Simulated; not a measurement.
# Ga4Cl8H4, r2SCAN: a self-consistent calculation at fixed positions

Program: an electronic-structure code (development build), plane waves with its own PAW datasets. The cell is a slab in vacuum. It was generated, and needn't be a real material.

## Input

Lengths are in Å, energies in eV and positions fractional. Keys for the starting density, mixing and convergence are left out.

```yaml
crystal:
  lattice:
    - [10.187867, 0.0, 0.0]
    - [0.21752, -6.864034, 0.0]
    - [0.0, 0.0, 21.43407268]
  atoms:
    - { symbol: Ga, position: [0.433862, 0.809343, 0.41387119] }
    - { symbol: Ga, position: [0.107176, 0.063459, 0.5702823] }
    - { symbol: Ga, position: [0.57915, 0.46896, 0.50285467] }
    - { symbol: Ga, position: [0.957202, 0.632038, 0.59857123] }
    - { symbol: Cl, position: [0.44475, 0.113172, 0.57747239] }
    - { symbol: Cl, position: [0.102172, 0.814639, 0.39656486] }
    - { symbol: Cl, position: [0.608843, 0.609703, 0.59997835] }
    - { symbol: Cl, position: [0.939819, 0.456475, 0.53118837] }
    - { symbol: Cl, position: [0.658674, 0.763681, 0.44281712] }
    - { symbol: Cl, position: [0.899553, 0.945748, 0.57202224] }
    - { symbol: Cl, position: [0.376405, 0.539107, 0.47193054] }
    - { symbol: Cl, position: [0.182374, 0.779534, 0.60343514] }
    - { symbol: H, position: [0.367954, 0.002559, 0.42860154] }
    - { symbol: H, position: [0.164769, 0.099675, 0.50853729] }
    - { symbol: H, position: [0.66432, 0.297286, 0.47056313] }
    - { symbol: H, position: [0.867037, 0.137806, 0.41296945] }
kpoints:
  mp_grid: { grid: [2, 3, 1], shift: [0.0, 0.5, 0.0] }
magnetization:
  spin_polarized: false
scf:
  occupations: { method: fermi_dirac }
  lower_state_search: "off"
hamiltonian:
  pseudopotentials: { kind: paw }
  xc: r2scan
efield:
  axis: 3
  dipole_correction: true
basis:
  ecutwfc: 500
```

## Result

- Free energy: -23894.7815 eV per cell, -1493.4238 eV per atom (its zero depends on the PAW datasets)
- Energy extrapolated to zero smearing: -23894.6507 eV per cell
- Valence electrons: 112
- k-points at the start of the run: 4
- Spin: not polarised

Electrons near each atom are the smooth valence density's integral over a sphere (radii in Å: Ga 1.40, Cl 1.28, H 0.66). The spheres may overlap, only waves up to 11 Å⁻¹ are summed, and the values aren't ionic charges.

| Atom | Electrons |
|---|---|
| Ga 1 | 11.90 |
| Ga 2 | 12.13 |
| Ga 3 | 12.05 |
| Ga 4 | 12.44 |
| Cl 5 | 6.09 |
| Cl 6 | 6.05 |
| Cl 7 | 6.16 |
| Cl 8 | 6.44 |
| Cl 9 | 6.17 |
| Cl 10 | 6.25 |
| Cl 11 | 6.25 |
| Cl 12 | 6.24 |
| H 13 | 0.64 |
| H 14 | 0.67 |
| H 15 | 0.63 |
| H 16 | 0.42 |

Long-wave Fourier components of the smooth valence density, as its integral over the cell times exp(-iG·r), in electrons:

| h k l | d, Å | Re | Im |
|---|---|---|---|
| 0 0 1 | 21.434 | -98.6 | 13.5 |
| 0 0 2 | 10.717 | 63.9 | -21.9 |
| 1 0 0 | 10.183 | -0.76 | -4.29 |
| 1 0 1 | 9.198 | 0.33 | 16.8 |
| 1 0 -1 | 9.198 | 4.87 | -11.4 |
| 1 0 2 | 7.382 | -3.84 | -23.3 |
| 1 0 -2 | 7.382 | -10.5 | 26.0 |
| 0 0 3 | 7.145 | -21.4 | 22.5 |
| 0 1 0 | 6.864 | -4.22 | 30.2 |
| 0 1 1 | 6.537 | 8.55 | -26.2 |
| 0 1 -1 | 6.537 | 2.03 | -21.9 |
| 1 0 3 | 5.849 | 9.47 | 23.4 |
| 1 0 -3 | 5.849 | 14.6 | -35.3 |
| 0 1 2 | 5.780 | -15.0 | 10.8 |

This state isn't known to be the ground state.
